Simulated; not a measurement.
# MoF3, Hartree-Fock: a self-consistent calculation at fixed positions

Program: an electronic-structure code (development build), plane waves with its own PAW datasets. The system is an isolated atom, molecule or cluster in a periodic box.

## Input

Lengths are in Å, energies in eV and positions fractional. Keys for the starting density, mixing and convergence are left out.

```yaml
crystal:
  lattice:
    - [9.700163, 0.0, 0.0]
    - [0.0, 12.010471, 0.0]
    - [0.0, 0.0, 11.501676]
  atoms:
    - { symbol: Mo, position: [0.481496605, 0.504909218, 0.537093999], spin: 2 }
    - { symbol: F, position: [0.427931883, 0.345615817, 0.613949858] }
    - { symbol: F, position: [0.43317761, 0.654384183, 0.639095287] }
    - { symbol: F, position: [0.572068117, 0.52070586, 0.360904713] }
kpoints:
  mp_grid: { grid: [1, 1, 1], shift: [0, 0, 0] }
magnetization:
  spin_polarized: true
scf:
  occupations: { method: fermi_dirac }
hamiltonian:
  pseudopotentials: { kind: paw }
  xc: hf
total_charge: -1
basis:
  ecutwfc: 420
```

## Result

- Free energy: -7306.6694 eV per cell, -1826.6674 eV per atom (its zero depends on the PAW datasets)
- Energy extrapolated to zero smearing: -7306.6694 eV per cell
- Valence electrons: 36
- k-points at the start of the run: 1
- Spin: collinear
- Total spin moment of the cell: about 4.0 μB

Electrons near each atom are the smooth valence density's integral over a sphere (radii in Å: Mo 1.40, F 0.96). The spheres may overlap, only waves up to 11 Å⁻¹ are summed, and the values aren't ionic charges. The spin moments are the program's own, from other spheres that don't overlap.

| Atom | Electrons | Spin moment, μB |
|---|---|---|
| Mo 1 | 12.01 | 2.40 |
| F 2 | 6.78 | 0.02 |
| F 3 | 6.78 | 0.01 |
| F 4 | 6.78 | 0.03 |

Long-wave Fourier components of the smooth valence density, as its integral over the cell times exp(-iG·r), in electrons:

| h k l | d, Å | Re | Im |
|---|---|---|---|
| 0 1 0 | 12.011 | -28.4 | 1.37 |
| 0 0 1 | 11.502 | -27.4 | 7.82 |
| 1 0 0 | 9.700 | -32.3 | -4.45 |
| 0 1 1 | 8.307 | 22.1 | -3.39 |
| 0 1 -1 | 8.307 | 22.1 | 2.80 |
| 1 1 0 | 7.546 | 25.1 | 0.38 |
| 1 -1 0 | 7.546 | 26.2 | 2.99 |
| 1 0 1 | 7.415 | 31.8 | -3.49 |
| 1 0 -1 | 7.415 | 17.6 | 10.7 |
| 1 1 1 | 6.309 | -24.5 | 2.06 |
| 1 1 -1 | 6.309 | -14.5 | -4.75 |
| 1 -1 1 | 6.309 | -25.9 | 0.45 |
| 1 -1 -1 | 6.309 | -15.5 | -4.48 |
| 0 2 0 | 6.005 | 12.9 | -2.53 |

This state isn't known to be the ground state.
